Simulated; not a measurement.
# Sn2Pd4Sc2, PBE: a self-consistent calculation at fixed positions

Program: an electronic-structure code (development build), plane waves with its own PAW datasets. The cell is disordered. It was generated, and needn't be a real material.

## Input

Lengths are in Å, energies in eV and positions fractional. Keys for the starting density, mixing and convergence are left out.

```yaml
crystal:
  lattice:
    - [6.128614, 0.415978, -0.248414]
    - [-0.706584, 4.868946, -0.335265]
    - [-0.493742, 0.090568, 5.104344]
  atoms:
    - { symbol: Sn, position: [0.951613, 0.839309, 0.326292] }
    - { symbol: Sn, position: [0.270247, 0.19445, 0.249556] }
    - { symbol: Pd, position: [0.839727, 0.279678, 0.722202] }
    - { symbol: Pd, position: [0.666499, 0.420387, 0.212839] }
    - { symbol: Pd, position: [0.417081, 0.37015, 0.738635] }
    - { symbol: Pd, position: [0.469037, 0.784962, 0.447605] }
    - { symbol: Sc, position: [0.583852, 0.907748, 0.968456] }
    - { symbol: Sc, position: [0.103104, 0.76383, 0.846593] }
kpoints:
  mp_grid: { grid: [3, 4, 4], shift: [0.5, 0.5, 0.5] }
magnetization:
  spin_polarized: false
scf:
  occupations: { method: fermi_dirac }
  lower_state_search: "off"
hamiltonian:
  pseudopotentials: { kind: paw }
  xc: pbe
basis:
  ecutwfc: 420
```

## Result

- Free energy: -44213.3344 eV per cell, -5526.6668 eV per atom (its zero depends on the PAW datasets)
- Energy extrapolated to zero smearing: -44213.2623 eV per cell
- Valence electrons: 122
- k-points at the start of the run: 24
- Spin: not polarised

Electrons near each atom are the smooth valence density's integral over a sphere (radii in Å: Sn 1.40, Pd 1.40, Sc 1.40). The spheres may overlap, only waves up to 11 Å⁻¹ are summed, and the values aren't ionic charges.

| Atom | Electrons |
|---|---|
| Sn 1 | 12.53 |
| Sn 2 | 12.47 |
| Pd 3 | 17.18 |
| Pd 4 | 17.45 |
| Pd 5 | 17.38 |
| Pd 6 | 17.40 |
| Sc 7 | 9.75 |
| Sc 8 | 9.60 |

Long-wave Fourier components of the smooth valence density, as the integral over the cell of the density times exp(-iG·r), in electrons:

| h k l | d, Å | Re | Im |
|---|---|---|---|
| 1 0 0 | 6.072 | -19.9 | 7.19 |
| 0 0 1 | 5.076 | -6.33 | -1.80 |
| 0 1 0 | 4.913 | -5.53 | -6.19 |
| 1 0 -1 | 4.190 | 1.44 | 0.56 |
| 1 -1 0 | 3.976 | 4.05 | -10.8 |
| 1 1 0 | 3.680 | 14.7 | -4.29 |
| 1 0 1 | 3.654 | 5.29 | 6.36 |
| 0 1 -1 | 3.616 | -12.3 | 0.62 |
| 0 1 1 | 3.450 | 11.4 | -13.2 |
| 1 -1 -1 | 3.213 | 12.7 | 6.37 |
| 1 1 -1 | 3.163 | 8.18 | -1.09 |
| 1 -1 1 | 3.053 | -16.0 | -23.1 |
| 2 0 0 | 3.036 | 9.65 | 10.2 |
| 1 1 1 | 2.824 | -14.7 | 17.7 |

This state isn't known to be the ground state.
